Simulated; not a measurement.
# Sb2Pt2Zn2, PBE with spin-orbit coupling: a self-consistent calculation at fixed positions

Program: an electronic-structure code (development build), plane waves with its own PAW datasets. The cell is a known structure type with other elements put in, at an estimated volume, with no exact symmetry. It was generated, and needn't be a real material.

## Input

Lengths are in Å, energies in eV and positions fractional. Keys for the starting density, mixing and convergence are left out.

```yaml
crystal:
  lattice:
    - [4.70288134, 0.0050647, -0.03517174]
    - [-2.34705457, 4.13280652, 0.04589478]
    - [-0.04531428, 0.04211345, 6.12153069]
  atoms:
    - { symbol: Sb, position: [0.319784, 0.65944, 0.74723] }
    - { symbol: Sb, position: [0.661703, 0.329921, 0.248005] }
    - { symbol: Pt, position: [0.342981, 0.685848, 0.260643] }
    - { symbol: Pt, position: [0.675195, 0.348049, 0.755311] }
    - { symbol: Zn, position: [0.977811, 0.989592, 0.99282] }
    - { symbol: Zn, position: [0.998888, 0.991406, 0.495547] }
kpoints:
  mp_grid: { grid: [5, 4, 3], shift: [0.0, 0.0, 0.5] }
magnetization:
  noncollinear: true
  spin_orbit: true
scf:
  occupations: { method: methfessel_paxton, width: 0.0149 }
hamiltonian:
  pseudopotentials: { kind: paw_fr }
  xc: pbe
basis:
  ecutwfc: 420
```

## Result

- Free energy: -44727.2905 eV per cell, -7454.5484 eV per atom (its zero depends on the PAW datasets)
- Energy extrapolated to zero smearing: -44727.2906 eV per cell
- Valence electrons: 90
- k-points at the start of the run: 31
- Spin: spinor wavefunctions, with every site's spin moment under 0.01 μB

Electrons near each atom are the smooth valence density's integral over a sphere (radii in Å: Sb 1.40, Pt 1.40, Zn 1.40). The spheres may overlap, only waves up to 11 Å⁻¹ are summed, and the values aren't ionic charges.

| Atom | Electrons |
|---|---|
| Sb 1 | 13.11 |
| Sb 2 | 13.09 |
| Pt 3 | 16.95 |
| Pt 4 | 16.95 |
| Zn 5 | 10.99 |
| Zn 6 | 11.00 |

Long-wave Fourier components of the smooth valence density, as its integral over the cell times exp(-iG·r), in electrons:

| h k l | d, Å | Re | Im |
|---|---|---|---|
| 0 0 1 | 6.121 | -0.60 | 0.21 |
| 0 1 0 | 4.135 | -5.06 | 2.22 |
| 1 0 0 | 4.092 | -4.78 | 1.60 |
| 1 -1 0 | 4.084 | -5.68 | -0.70 |
| 0 1 1 | 3.448 | 4.38 | -3.93 |
| 1 -1 -1 | 3.428 | -3.77 | -0.96 |
| 1 0 -1 | 3.411 | 4.00 | 0.15 |
| 0 1 -1 | 3.405 | -4.12 | 1.44 |
| 1 0 1 | 3.392 | -3.62 | 4.80 |
| 1 -1 1 | 3.366 | 4.23 | 0.55 |
| 0 0 2 | 3.060 | -23.1 | 2.94 |
| 0 1 2 | 2.476 | 30.3 | 0.80 |
| 1 -1 -2 | 2.473 | 31.7 | 0.48 |
| 1 0 -2 | 2.458 | 30.1 | 0.55 |

This state isn't known to be the ground state.
